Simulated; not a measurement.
# C5H8, r2SCAN: a self-consistent calculation at fixed positions

Program: an electronic-structure code (development build), plane waves with its own PAW datasets. The system is an isolated atom, molecule or cluster in a periodic box.

## Input

Lengths are in Å, energies in eV and positions fractional. Keys for the starting density, mixing and convergence are left out.

```yaml
crystal:
  lattice:
    - [16.042403, 0.0, 0.0]
    - [0.0, 14.597815, 0.0]
    - [0.0, 0.0, 15.368571]
  atoms:
    - { symbol: C, position: [0.527477187, 0.443513415, 0.400718794] }
    - { symbol: C, position: [0.525122767, 0.504950661, 0.487239732] }
    - { symbol: C, position: [0.607511694, 0.554879921, 0.502824789] }
    - { symbol: C, position: [0.462994188, 0.505888174, 0.532347767] }
    - { symbol: C, position: [0.393780105, 0.501807451, 0.585942099] }
    - { symbol: H, position: [0.568821171, 0.473081575, 0.356729459] }
    - { symbol: H, position: [0.468899758, 0.449372696, 0.365845753] }
    - { symbol: H, position: [0.545116643, 0.375564568, 0.415771372] }
    - { symbol: H, position: [0.658254314, 0.521709943, 0.480576925] }
    - { symbol: H, position: [0.600795802, 0.624435432, 0.481487871] }
    - { symbol: H, position: [0.612797719, 0.555169527, 0.572733412] }
    - { symbol: H, position: [0.389559113, 0.545673709, 0.643270541] }
    - { symbol: H, position: [0.341745686, 0.460776779, 0.570524615] }
kpoints:
  mp_grid: { grid: [1, 1, 1], shift: [0.0, 0.0, 0.0] }
magnetization:
  spin_polarized: false
scf:
  occupations: { method: fermi_dirac, width: 0.0127 }
  lower_state_search: "off"
hamiltonian:
  pseudopotentials: { kind: paw }
  xc: r2scan
basis:
  ecutwfc: 500
```

## Result

- Free energy: -1382.0417 eV per cell, -106.3109 eV per atom (its zero depends on the PAW datasets)
- Energy extrapolated to zero smearing: -1382.0417 eV per cell
- Valence electrons: 28
- k-points at the start of the run: 1
- Spin: not polarised

Electrons near each atom are the smooth valence density's integral over a sphere (radii in Å: C 1.06, H 0.66). The spheres may overlap, only waves up to 11 Å⁻¹ are summed, and the values aren't ionic charges.

| Atom | Electrons |
|---|---|
| C 1 | 4.61 |
| C 2 | 4.84 |
| C 3 | 4.73 |
| C 4 | 4.62 |
| C 5 | 4.54 |
| H 6 | 0.95 |
| H 7 | 0.88 |
| H 8 | 0.92 |
| H 9 | 0.99 |
| H 10 | 0.90 |
| H 11 | 0.90 |
| H 12 | 0.85 |
| H 13 | 0.89 |

Long-wave Fourier components of the smooth valence density, as its integral over the cell times exp(-iG·r), in electrons:

| h k l | d, Å | Re | Im |
|---|---|---|---|
| 1 0 0 | 16.042 | -23.9 | 1.39 |
| 0 0 1 | 15.369 | -24.7 | -0.25 |
| 0 1 0 | 14.598 | -26.1 | 0.31 |
| 1 0 1 | 11.098 | 23.8 | -0.75 |
| 1 0 -1 | 11.098 | 18.2 | -2.69 |
| 1 1 0 | 10.797 | 21.2 | -0.81 |
| 1 -1 0 | 10.797 | 23.4 | -1.16 |
| 0 1 1 | 10.584 | 21.4 | -0.72 |
| 0 1 -1 | 10.584 | 24.7 | -0.68 |
| 1 1 1 | 8.835 | -19.6 | 0.64 |
| 1 1 -1 | 8.835 | -17.4 | 2.44 |
| 1 -1 1 | 8.835 | -25.0 | 0.62 |
| 1 -1 -1 | 8.835 | -16.5 | 1.55 |
| 2 0 0 | 8.021 | 14.1 | -2.37 |

This state isn't known to be the ground state.
